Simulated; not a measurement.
# Mn2Bi2, PBEsol +U: a self-consistent calculation at fixed positions

Program: an electronic-structure code (development build), plane waves with its own PAW datasets. The cell matches entry 9008899 of the Crystallography Open Database, at 1.033 times its volume per atom.

## Input

Lengths are in Å, energies in eV and positions fractional. Keys for the starting density, mixing and convergence are left out.

```yaml
crystal:
  lattice:
    - [4.346885, 0.0, 0.0]
    - [-2.173443, 3.764514, 0.0]
    - [0.0, 0.0, 6.18673]
  atoms:
    - { symbol: Mn, position: [0.0, 0.0, 0.0] }
    - { symbol: Mn, position: [0.0, 0.0, 0.5] }
    - { symbol: Bi, position: [0.33333, 0.66667, 0.25] }
    - { symbol: Bi, position: [0.66666, 0.33333, 0.75] }
kpoints:
  mp_grid: { grid: [5, 5, 3], shift: [0.0, 0.0, 0.5] }
magnetization:
  spin_polarized: false
scf:
  occupations: { method: gaussian, width: 0.0333 }
  lower_state_search: "off"
hamiltonian:
  pseudopotentials: { kind: paw }
  xc: pbesol
  hubbard:
    projectors: all-electron-ortho-atomic
    sites: [{ species: Mn, l: d, u_eff: 5.55 }]
basis:
  ecutwfc: 420
```

## Result

- Free energy: -32208.0319 eV per cell, -8052.0080 eV per atom (its zero depends on the PAW datasets)
- Energy extrapolated to zero smearing: -32208.0297 eV per cell
- Valence electrons: 60
- k-points at the start of the run: 10
- Spin: not polarised

Electrons near each atom are the smooth valence density's integral over a sphere (radii in Å: Mn 1.40, Bi 1.40). The spheres may overlap, only waves up to 11 Å⁻¹ are summed, and the values aren't ionic charges.

| Atom | Electrons |
|---|---|
| Mn 1 | 14.13 |
| Mn 2 | 14.13 |
| Bi 3 | 12.79 |
| Bi 4 | 12.79 |

Eigenvalues of the Hubbard occupation matrices (for one spin):

- Mn 1 3d: 0.07 0.07 0.92 0.95 0.95
- Mn 2 3d: 0.07 0.07 0.92 0.95 0.95

Long-wave Fourier components of the smooth valence density, as its integral over the cell times exp(-iG·r), in electrons:

| h k l | d, Å | Re | Im |
|---|---|---|---|
| 1 0 0 | 3.764 | 13.7 | 0.00 |
| 1 -1 0 | 3.764 | 13.7 | 0.00 |
| 0 1 0 | 3.764 | 13.7 | 0.00 |
| 0 1 1 | 3.216 | 14.5 | 0.00 |
| 0 1 -1 | 3.216 | -14.5 | 0.00 |
| 1 0 1 | 3.216 | -14.5 | 0.00 |
| 1 0 -1 | 3.216 | 14.5 | 0.00 |
| 1 -1 1 | 3.216 | 14.5 | 0.00 |
| 1 -1 -1 | 3.216 | -14.5 | 0.00 |
| 0 0 2 | 3.093 | 4.89 | 0.00 |
| 1 0 2 | 2.390 | 23.6 | 0.00 |
| 1 0 -2 | 2.390 | 23.6 | 0.00 |
| 1 -1 2 | 2.390 | 23.6 | 0.00 |
| 1 -1 -2 | 2.390 | 23.6 | 0.00 |

A later search on this cell and these settings reached a lower state, so the state above isn't the ground state.
